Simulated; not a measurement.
# P8Co4, r2SCAN: a self-consistent calculation at fixed positions

Program: an electronic-structure code (development build), plane waves with its own PAW datasets. The cell is a slab in vacuum. It was generated, and needn't be a real material.

## Input

Lengths are in Å, energies in eV and positions fractional. Keys for the starting density, mixing and convergence are left out.

```yaml
crystal:
  lattice:
    - [5.500732, 0.0, 0.0]
    - [-0.003673, 5.452052, 0.0]
    - [0.0, 0.0, 14.90941]
  atoms:
    - { symbol: P, position: [0.279811, 0.403066, 0.049341] }
    - { symbol: P, position: [0.522145, 0.874313, 0.112813] }
    - { symbol: P, position: [0.305747, 0.588095, 0.270546] }
    - { symbol: P, position: [0.030916, 0.120735, 0.232568] }
    - { symbol: Co, position: [0.159786, 0.986139, 0.097623] }
    - { symbol: Co, position: [0.625221, 0.49593, 0.077382] }
    - { symbol: Co, position: [0.432019, 0.997324, 0.252078] }
    - { symbol: Co, position: [0.941133, 0.491055, 0.259752] }
    - { symbol: P, position: [0.000991, 0.62904, 0.12431] }
    - { symbol: P, position: [0.784474, 0.165439, 0.024339] }
    - { symbol: P, position: [0.58348, 0.356306, 0.21601] }
    - { symbol: P, position: [0.738104, 0.857576, 0.296042] }
kpoints:
  mp_grid: { grid: [3, 4, 1], shift: [0.5, 0.5, 0.0] }
magnetization:
  spin_polarized: false
scf:
  occupations: { method: fermi_dirac, width: 0.0437 }
  lower_state_search: "off"
hamiltonian:
  pseudopotentials: { kind: paw }
  xc: r2scan
basis:
  ecutwfc: 500
```

## Result

- Free energy: -26597.5202 eV per cell, -2216.4600 eV per atom (its zero depends on the PAW datasets)
- Energy extrapolated to zero smearing: -26597.5058 eV per cell
- Valence electrons: 108
- k-points at the start of the run: 6
- Spin: not polarised

Electrons near each atom are the smooth valence density's integral over a sphere (radii in Å: P 1.39, Co 1.39). The spheres may overlap, only waves up to 11 Å⁻¹ are summed, and the values aren't ionic charges.

| Atom | Electrons |
|---|---|
| P 1 | 4.78 |
| P 2 | 4.88 |
| P 3 | 4.83 |
| P 4 | 4.83 |
| Co 5 | 17.19 |
| Co 6 | 17.67 |
| Co 7 | 17.55 |
| Co 8 | 17.61 |
| P 9 | 4.95 |
| P 10 | 4.38 |
| P 11 | 5.08 |
| P 12 | 4.90 |

Long-wave Fourier components of the smooth valence density, as its integral over the cell times exp(-iG·r), in electrons:

| h k l | d, Å | Re | Im |
|---|---|---|---|
| 0 0 1 | 14.909 | 43.1 | -78.4 |
| 0 0 2 | 7.455 | -25.0 | -37.4 |
| 1 0 0 | 5.501 | -3.22 | -1.03 |
| 0 1 0 | 5.452 | -1.49 | -0.30 |
| 1 0 1 | 5.161 | -5.84 | -0.12 |
| 1 0 -1 | 5.161 | -1.34 | -1.86 |
| 0 1 1 | 5.120 | 0.08 | -2.86 |
| 0 1 -1 | 5.120 | -3.26 | -1.78 |
| 0 0 3 | 4.970 | 2.49 | 2.12 |
| 1 0 2 | 4.426 | -7.45 | 5.01 |
| 1 0 -2 | 4.426 | 1.41 | -0.24 |
| 0 1 2 | 4.401 | -2.91 | -3.43 |
| 0 1 -2 | 4.401 | -3.57 | -0.87 |
| 1 -1 0 | 3.874 | -9.57 | -25.5 |

This state isn't known to be the ground state.
